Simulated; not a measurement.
# Ga, r2SCAN: a self-consistent calculation at fixed positions

Program: an electronic-structure code (development build), plane waves with its own PAW datasets. The system is an isolated atom, molecule or cluster in a periodic box.

## Input

Lengths are in Å, energies in eV and positions fractional. Keys for the starting density, mixing and convergence are left out.

```yaml
crystal:
  lattice:
    - [8.658757, 0.0, 0.0]
    - [0.0, 8.658757, 0.0]
    - [0.0, 0.0, 8.658757]
  atoms:
    - { symbol: Ga, position: [0.5, 0.5, 0.5], spin: 1.0 }
kpoints:
  mp_grid: { grid: [1, 1, 1], shift: [0.0, 0.0, 0.0] }
magnetization:
  spin_polarized: true
scf:
  occupations: { method: fermi_dirac }
hamiltonian:
  pseudopotentials: { kind: paw }
  xc: r2scan
basis:
  ecutwfc: 500
```

## Result

- Free energy: -3787.4223 eV per cell, -3787.4223 eV per atom (its zero depends on the PAW datasets)
- Energy extrapolated to zero smearing: -3787.4042 eV per cell
- Valence electrons: 13
- k-points at the start of the run: 1 (the crystal's symmetry wasn't imposed)
- Spin: collinear
- Total spin moment of the cell: about 1.0 μB

Electrons near each atom are the smooth valence density's integral over a sphere (radii in Å: Ga 1.40). The spheres may overlap, only waves up to 11 Å⁻¹ are summed, and the values aren't ionic charges. The spin moments are the program's own, from other spheres that don't overlap.

| Atom | Electrons | Spin moment, μB |
|---|---|---|
| Ga 1 | 11.49 | 0.99 |

Long-wave Fourier components of the smooth valence density, as its integral over the cell times exp(-iG·r), in electrons:

| h k l | d, Å | Re | Im |
|---|---|---|---|
| 0 0 1 | 8.659 | -12.2 | 0.00 |
| 0 1 0 | 8.659 | -12.2 | 0.00 |
| 1 0 0 | 8.659 | -12.2 | 0.00 |
| 0 1 1 | 6.123 | 11.4 | 0.00 |
| 0 1 -1 | 6.123 | 11.7 | 0.00 |
| 1 0 1 | 6.123 | 11.4 | 0.00 |
| 1 0 -1 | 6.123 | 11.7 | 0.00 |
| 1 1 0 | 6.123 | 11.4 | 0.00 |
| 1 -1 0 | 6.123 | 11.7 | 0.00 |
| 1 1 1 | 4.999 | -10.7 | 0.00 |
| 1 1 -1 | 4.999 | -11.2 | 0.00 |
| 1 -1 1 | 4.999 | -11.2 | 0.00 |
| 1 -1 -1 | 4.999 | -11.2 | 0.00 |
| 0 0 2 | 4.329 | 10.6 | 0.00 |

This state isn't known to be the ground state.
